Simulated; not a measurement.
# NiMn3N, HSE06: a self-consistent calculation at fixed positions

Program: an electronic-structure code (development build), plane waves with its own PAW datasets. The cell matches entry 1009044 of the Crystallography Open Database, at 1.002 times its volume per atom.

## Input

Lengths are in Å, energies in eV and positions fractional. Keys for the starting density, mixing and convergence are left out.

```yaml
crystal:
  lattice:
    - [3.888922, 0.0, 0.0]
    - [0.0, 3.888922, 0.0]
    - [0.0, 0.0, 3.888922]
  atoms:
    - { symbol: Ni, position: [0.0, 0.0, 0.0], spin: 2.0 }
    - { symbol: Mn, position: [0.0, 0.5, 0.5], spin: -4.5 }
    - { symbol: Mn, position: [0.5, 0.0, 0.5], spin: 4.5 }
    - { symbol: Mn, position: [0.5, 0.5, 0.0], spin: -4.5 }
    - { symbol: "N", position: [0.5, 0.5, 0.5] }
kpoints:
  mp_grid: { grid: [5, 5, 5], shift: [0, 0, 0] }
magnetization:
  spin_polarized: true
scf:
  occupations: { method: cold, width: 0.1531 }
hamiltonian:
  pseudopotentials: { kind: paw }
  xc: hse06
basis:
  ecutwfc: 420
```

## Result

- Free energy: -17916.7294 eV per cell, -3583.3459 eV per atom (its zero depends on the PAW datasets)
- Energy extrapolated to zero smearing: -17916.7280 eV per cell
- Valence electrons: 68
- k-points at the start of the run: 18
- Spin: collinear
- Total spin moment of the cell: about -4.6 μB

Electrons near each atom are the smooth valence density's integral over a sphere (radii in Å: Ni 1.38, Mn 1.40, N 1.02). The spheres may overlap, only waves up to 11 Å⁻¹ are summed, and the values aren't ionic charges. The spin moments are the program's own, from other spheres that don't overlap.

| Atom | Electrons | Spin moment, μB |
|---|---|---|
| Ni 1 | 17.61 | -0.87 |
| Mn 2 | 14.84 | -3.40 |
| Mn 3 | 14.85 | 3.39 |
| Mn 4 | 14.84 | -3.40 |
| N 5 | 5.31 | 0.04 |

Long-wave Fourier components of the smooth valence density, as its integral over the cell times exp(-iG·r), in electrons:

| h k l | d, Å | Re | Im |
|---|---|---|---|
| 0 0 1 | 3.889 | -0.64 | 0.00 |
| 0 1 0 | 3.889 | -0.60 | 0.00 |
| 1 0 0 | 3.889 | -0.64 | 0.00 |
| 0 1 1 | 2.750 | 6.41 | 0.00 |
| 0 1 -1 | 2.750 | 6.41 | 0.00 |
| 1 0 1 | 2.750 | 6.35 | 0.00 |
| 1 0 -1 | 2.750 | 6.35 | 0.00 |
| 1 1 0 | 2.750 | 6.41 | 0.00 |
| 1 -1 0 | 2.750 | 6.41 | 0.00 |
| 1 1 1 | 2.245 | 34.0 | 0.00 |
| 1 1 -1 | 2.245 | 34.0 | 0.00 |
| 1 -1 1 | 2.245 | 34.0 | 0.00 |
| 1 -1 -1 | 2.245 | 34.0 | 0.00 |
| 0 0 2 | 1.944 | 34.2 | 0.00 |

This state isn't known to be the ground state.
